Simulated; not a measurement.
# NaIn2As2, r2SCAN: a self-consistent calculation at fixed positions

Program: an electronic-structure code (development build), plane waves with its own PAW datasets. The cell is a known structure type with other elements put in, then strained and with its atoms displaced. It was generated, and needn't be a real material.

## Input

Lengths are in Å, energies in eV and positions fractional. Keys for the starting density, mixing and convergence are left out.

```yaml
crystal:
  lattice:
    - [4.11709, -0.022216, 0.004394]
    - [-2.077784, 3.500126, -0.053329]
    - [-2.054875, 1.038611, 9.460698]
  atoms:
    - { symbol: Na, position: [0.049102, 0.007601, 0.000664] }
    - { symbol: In, position: [0.178799, 0.689499, 0.632094] }
    - { symbol: In, position: [0.754761, 0.145677, 0.362159] }
    - { symbol: As, position: [0.409411, 0.570408, 0.2146] }
    - { symbol: As, position: [0.544603, 0.426474, 0.779743] }
kpoints:
  mp_grid: { grid: [5, 5, 2], shift: [0.5, 0.0, 0.5] }
magnetization:
  spin_polarized: false
scf:
  occupations: { method: fermi_dirac }
  lower_state_search: "off"
hamiltonian:
  pseudopotentials: { kind: paw }
  xc: r2scan
basis:
  ecutwfc: 500
```

## Result

- Free energy: -22441.8848 eV per cell, -4488.3770 eV per atom (its zero depends on the PAW datasets)
- Energy extrapolated to zero smearing: -22441.8352 eV per cell
- Valence electrons: 65
- k-points at the start of the run: 25
- Spin: not polarised

Electrons near each atom are the smooth valence density's integral over a sphere (radii in Å: Na 1.40, In 1.40, As 1.40). The spheres may overlap, only waves up to 11 Å⁻¹ are summed, and the values aren't ionic charges.

| Atom | Electrons |
|---|---|
| Na 1 | 8.23 |
| In 2 | 11.44 |
| In 3 | 11.39 |
| As 4 | 14.01 |
| As 5 | 14.07 |

Long-wave Fourier components of the smooth valence density, as its integral over the cell times exp(-iG·r), in electrons:

| h k l | d, Å | Re | Im |
|---|---|---|---|
| 0 0 1 | 9.477 | -1.66 | -0.23 |
| 0 0 2 | 4.739 | -18.0 | -0.97 |
| 1 -1 -1 | 3.528 | -1.44 | -5.30 |
| 1 0 0 | 3.496 | -9.33 | -4.20 |
| 0 1 0 | 3.474 | -10.9 | 0.61 |
| 1 -1 0 | 3.469 | 5.80 | 4.86 |
| 1 0 -1 | 3.435 | -3.16 | -4.32 |
| 0 1 1 | 3.365 | 0.42 | -7.23 |
| 0 1 -1 | 3.168 | 3.07 | 4.75 |
| 1 -1 -2 | 3.164 | -4.86 | -6.10 |
| 0 0 3 | 3.159 | 7.75 | -0.04 |
| 1 0 1 | 3.144 | 3.10 | -2.07 |
| 1 -1 1 | 3.041 | 37.1 | -2.91 |
| 1 0 -2 | 3.016 | 40.3 | 2.66 |

This state isn't known to be the ground state.
